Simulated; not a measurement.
# F6KVCs2, r2SCAN +U: a self-consistent calculation at fixed positions

Program: an electronic-structure code (development build), plane waves with its own PAW datasets. The cell is a slab in vacuum. It was generated, and needn't be a real material.

## Input

Lengths are in Å, energies in eV and positions fractional. Keys for the starting density, mixing and convergence are left out.

```yaml
crystal:
  lattice:
    - [6.623964, 0.0, 0.0]
    - [3.411608, -5.764985, 0.0]
    - [0.0, 0.0, 21.04830858]
  atoms:
    - { symbol: F, position: [0.070322, 0.526606, 0.59176663] }
    - { symbol: F, position: [0.374294, 0.338754, 0.4890228] }
    - { symbol: F, position: [0.341719, 0.912903, 0.48286308] }
    - { symbol: F, position: [0.098926, 0.077371, 0.58610913] }
    - { symbol: F, position: [0.498123, 0.091116, 0.59202671] }
    - { symbol: F, position: [0.928303, 0.355816, 0.48224875] }
    - { symbol: K, position: [0.536194, 0.557975, 0.40383292] }
    - { symbol: V, position: [0.209531, 0.243574, 0.53717211] }
    - { symbol: Cs, position: [0.573228, 0.542224, 0.59616708] }
    - { symbol: Cs, position: [0.87931, 0.873138, 0.47599261] }
kpoints:
  mp_grid: { grid: [3, 3, 1], shift: [0.5, 0.0, 0.0] }
magnetization:
  spin_polarized: true
scf:
  occupations: { method: cold, width: 0.2507 }
hamiltonian:
  pseudopotentials: { kind: paw }
  xc: r2scan
  hubbard:
    projectors: all-electron-ortho-atomic
    sites: [{ species: V, l: d, u_eff: 2.6 }]
efield:
  axis: 3
  dipole_correction: true
basis:
  ecutwfc: 500
```

## Result

- Free energy: -20699.9655 eV per cell, -2069.9965 eV per atom (its zero depends on the PAW datasets)
- Energy extrapolated to zero smearing: -20699.9618 eV per cell
- Valence electrons: 82
- k-points at the start of the run: 5
- Spin: collinear
- Total spin moment of the cell: about 1.8 μB

Electrons near each atom are the smooth valence density's integral over a sphere (radii in Å: F 0.96, K 1.40, V 1.40, Cs 1.40). The spheres may overlap, only waves up to 11 Å⁻¹ are summed, and the values aren't ionic charges. The spin moments are the program's own, from other spheres that don't overlap.

| Atom | Electrons | Spin moment, μB |
|---|---|---|
| F 1 | 6.71 | 0.01 |
| F 2 | 6.78 | 0.00 |
| F 3 | 6.70 | 0.00 |
| F 4 | 6.72 | -0.02 |
| F 5 | 6.70 | 0.00 |
| F 6 | 6.73 | 0.00 |
| K 7 | 7.79 | 0.00 |
| V 8 | 12.66 | 1.41 |
| Cs 9 | 6.67 | 0.00 |
| Cs 10 | 6.66 | 0.00 |

Eigenvalues of the Hubbard occupation matrices (spin up; spin down):

- V 8 3d: 0.12 0.17 0.23 0.90 1.00; 0.06 0.08 0.10 0.15 0.20

Long-wave Fourier components of the smooth valence density, as its integral over the cell times exp(-iG·r), in electrons:

| h k l | d, Å | Re | Im |
|---|---|---|---|
| 0 0 1 | 21.048 | -74.2 | 11.1 |
| 0 0 2 | 10.524 | 54.0 | -18.0 |
| 0 0 3 | 7.016 | -28.9 | 18.3 |
| 1 1 0 | 5.786 | -11.1 | -10.5 |
| 0 1 0 | 5.765 | -4.86 | -15.3 |
| 1 0 0 | 5.701 | -2.85 | -16.2 |
| 1 1 1 | 5.579 | 10.9 | 1.86 |
| 1 1 -1 | 5.579 | 11.5 | 16.7 |
| 0 1 1 | 5.560 | 9.40 | 17.4 |
| 0 1 -1 | 5.560 | -2.73 | 12.4 |
| 1 0 1 | 5.502 | 6.83 | 18.9 |
| 1 0 -1 | 5.502 | -3.97 | 12.4 |
| 0 0 4 | 5.262 | 7.24 | -12.1 |
| 1 1 2 | 5.070 | -10.9 | 6.50 |

This state isn't known to be the ground state.
